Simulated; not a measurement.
# CdCl2, r2SCAN: a self-consistent calculation at fixed positions

Program: an electronic-structure code (development build), plane waves with its own PAW datasets. The cell matches entry 9009125 of the Crystallography Open Database, at 1.037 times its volume per atom.

## Input

Lengths are in Å, energies in eV and positions fractional. Keys for the starting density, mixing and convergence are left out.

```yaml
crystal:
  lattice:
    - [3.896681, 0.0, 0.0]
    - [-1.94834, 3.374627, 0.0]
    - [-1.94834, 1.124876, 5.890566]
  atoms:
    - { symbol: Cd, position: [0.0, 0.0, 0.0] }
    - { symbol: Cl, position: [0.25, 0.75, 0.75] }
    - { symbol: Cl, position: [0.75, 0.25, 0.25] }
kpoints:
  mp_grid: { grid: [5, 5, 3], shift: [0.5, 0.5, 0.0] }
magnetization:
  spin_polarized: false
scf:
  occupations: { method: fermi_dirac }
  lower_state_search: "off"
hamiltonian:
  pseudopotentials: { kind: paw }
  xc: r2scan
basis:
  ecutwfc: 500
```

## Result

- Free energy: -10439.3180 eV per cell, -3479.7727 eV per atom (its zero depends on the PAW datasets)
- Energy extrapolated to zero smearing: -10439.3180 eV per cell
- Valence electrons: 34
- k-points at the start of the run: 24
- Spin: not polarised

Electrons near each atom are the smooth valence density's integral over a sphere (radii in Å: Cd 1.40, Cl 1.28). The spheres may overlap, only waves up to 11 Å⁻¹ are summed, and the values aren't ionic charges.

| Atom | Electrons |
|---|---|
| Cd 1 | 18.50 |
| Cl 2 | 6.21 |
| Cl 3 | 6.21 |

Long-wave Fourier components of the smooth valence density, as its integral over the cell times exp(-iG·r), in electrons:

| h k l | d, Å | Re | Im |
|---|---|---|---|
| 0 0 1 | 5.891 | 17.6 | 0.00 |
| 0 1 0 | 3.315 | 14.2 | 0.00 |
| 1 -1 -1 | 3.315 | 14.2 | 0.00 |
| 1 0 0 | 3.315 | 14.2 | 0.00 |
| 0 1 1 | 3.152 | 6.33 | 0.00 |
| 1 -1 0 | 3.152 | 6.33 | 0.00 |
| 1 0 -1 | 3.152 | 6.33 | 0.00 |
| 0 0 2 | 2.945 | 6.51 | 0.00 |
| 0 1 -1 | 2.682 | 18.3 | 0.00 |
| 1 -1 -2 | 2.682 | 18.3 | 0.00 |
| 1 0 1 | 2.682 | 18.3 | 0.00 |
| 0 1 2 | 2.441 | 11.4 | 0.00 |
| 1 0 -2 | 2.441 | 11.4 | 0.00 |
| 1 -1 1 | 2.441 | 11.4 | 0.00 |

This state isn't known to be the ground state.
